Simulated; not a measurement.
# Pb2Bi2Cl2O3S, PBE: a self-consistent calculation at fixed positions

Program: an electronic-structure code (development build), plane waves with its own PAW datasets. The cell is a crystal's, with a point defect. It was generated, and needn't be a real material.

## Input

Lengths are in Å, energies in eV and positions fractional. Keys for the starting density, mixing and convergence are left out.

```yaml
crystal:
  lattice:
    - [-5.631822, 0.006941, 0.014026]
    - [0.006877, -5.401897, -0.043114]
    - [2.800425, 0.044574, 6.263146]
  atoms:
    - { symbol: Pb, position: [0.422361, 0.753048, 0.794851] }
    - { symbol: Pb, position: [0.587958, 0.240154, 0.192475] }
    - { symbol: Bi, position: [0.056404, 0.776241, 0.215961] }
    - { symbol: Bi, position: [0.895066, 0.279606, 0.825507] }
    - { symbol: Cl, position: [0.775907, 0.707733, 0.512324] }
    - { symbol: Cl, position: [0.281869, 0.254368, 0.514809] }
    - { symbol: O, position: [0.747881, 0.01718, 0.031719] }
    - { symbol: O, position: [0.260879, 0.514087, 0.003265] }
    - { symbol: S, position: [0.237037, 0.990097, 0.046393] }
    - { symbol: O, position: [0.740257, 0.504623, 0.026659] }
kpoints:
  mp_grid: { grid: [4, 4, 3], shift: [0.5, 0.5, 0.5] }
magnetization:
  spin_polarized: false
scf:
  occupations: { method: cold, width: 0.1176 }
  lower_state_search: "off"
hamiltonian:
  pseudopotentials: { kind: paw }
  xc: pbe
basis:
  ecutwfc: 420
```

## Result

- Free energy: -53367.1410 eV per cell, -5336.7141 eV per atom (its zero depends on the PAW datasets)
- Energy extrapolated to zero smearing: -53367.1410 eV per cell
- Valence electrons: 96
- k-points at the start of the run: 24
- Spin: not polarised

Electrons near each atom are the smooth valence density's integral over a sphere (radii in Å: Pb 1.40, Bi 1.40, Cl 1.28, O 0.95, S 1.32). The spheres may overlap, only waves up to 11 Å⁻¹ are summed, and the values aren't ionic charges.

| Atom | Electrons |
|---|---|
| Pb 1 | 11.98 |
| Pb 2 | 12.39 |
| Bi 3 | 13.01 |
| Bi 4 | 12.72 |
| Cl 5 | 6.20 |
| Cl 6 | 6.19 |
| O 7 | 5.77 |
| O 8 | 5.62 |
| S 9 | 6.05 |
| O 10 | 5.70 |

Long-wave Fourier components of the smooth valence density, as its integral over the cell times exp(-iG·r), in electrons:

| h k l | d, Å | Re | Im |
|---|---|---|---|
| 0 0 1 | 6.269 | 25.2 | -3.47 |
| 0 1 0 | 5.401 | -1.92 | 0.17 |
| 1 0 0 | 5.147 | 0.43 | 4.61 |
| 1 0 -1 | 5.128 | -0.42 | 6.83 |
| 0 1 -1 | 4.124 | -0.70 | 2.25 |
| 0 1 1 | 4.061 | 0.09 | -7.53 |
| 1 -1 0 | 3.742 | -10.2 | -3.83 |
| 1 1 -1 | 3.727 | -13.6 | 1.30 |
| 1 -1 -1 | 3.711 | 14.4 | 7.84 |
| 1 1 0 | 3.710 | 10.5 | 1.74 |
| 1 0 1 | 3.364 | 1.10 | 1.42 |
| 1 0 -2 | 3.348 | -1.12 | -1.87 |
| 0 0 2 | 3.135 | -1.67 | -4.08 |
| 1 -1 1 | 2.874 | -35.1 | 1.85 |

This state isn't known to be the ground state.
